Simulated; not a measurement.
# SmH2, a composed functional: a self-consistent calculation at fixed positions

Program: an electronic-structure code (development build), plane waves with its own PAW datasets. The cell is a known structure type with other elements put in, at an estimated volume. It was generated, and needn't be a real material.

## Input

Lengths are in Å, energies in eV and positions fractional. Keys for the starting density, mixing and convergence are left out.

```yaml
crystal:
  lattice:
    - [0.0, 2.604013, 2.604013]
    - [2.604013, 0.0, 2.604013]
    - [2.604013, 2.604013, 0.0]
  atoms:
    - { symbol: Sm, position: [0.0, 0.0, 0.0] }
    - { symbol: H, position: [0.25, 0.25, 0.25] }
    - { symbol: H, position: [0.75, 0.75, 0.75] }
kpoints:
  mp_grid: { grid: [6, 6, 6], shift: [0.0, 0.0, 0.0] }
magnetization:
  spin_polarized: false
scf:
  occupations: { method: fermi_dirac }
  lower_state_search: "off"
hamiltonian:
  pseudopotentials: { kind: paw }
  xc:
    exchange: { pbe: { weight: 1.0, kappa: 1.117, mu: 0.2064 } }
    correlation: { pbe: { weight: 1.0, beta: 0.0434 } }
basis:
  ecutwfc: 420
```

## Result

- Free energy: -8278.0042 eV per cell, -2759.3347 eV per atom (its zero depends on the PAW datasets)
- Energy extrapolated to zero smearing: -8277.6817 eV per cell
- Valence electrons: 18
- k-points at the start of the run: 16
- Spin: not polarised

Electrons near each atom are the smooth valence density's integral over a sphere (radii in Å: Sm 1.40, H 0.66). The spheres may overlap, only waves up to 11 Å⁻¹ are summed, and the values aren't ionic charges.

| Atom | Electrons |
|---|---|
| Sm 1 | 13.77 |
| H 2 | 0.71 |
| H 3 | 0.71 |

Long-wave Fourier components of the smooth valence density, as its integral over the cell times exp(-iG·r), in electrons:

| h k l | d, Å | Re | Im |
|---|---|---|---|
| 0 0 1 | 3.007 | 8.68 | 0.00 |
| 0 1 0 | 3.007 | 8.68 | 0.00 |
| 1 0 0 | 3.007 | 8.68 | 0.00 |
| 1 1 1 | 3.007 | 8.68 | 0.00 |
| 0 1 1 | 2.604 | 6.08 | 0.00 |
| 1 0 1 | 2.604 | 6.08 | 0.00 |
| 1 1 0 | 2.604 | 6.08 | 0.00 |
| 0 1 -1 | 1.841 | 5.24 | 0.00 |
| 1 0 -1 | 1.841 | 5.24 | 0.00 |
| 1 1 2 | 1.841 | 5.24 | 0.00 |
| 1 2 1 | 1.841 | 5.24 | 0.00 |
| 1 -1 0 | 1.841 | 5.24 | 0.00 |
| 2 1 1 | 1.841 | 5.24 | 0.00 |
| 0 1 2 | 1.570 | 2.96 | 0.00 |

This state isn't known to be the ground state.
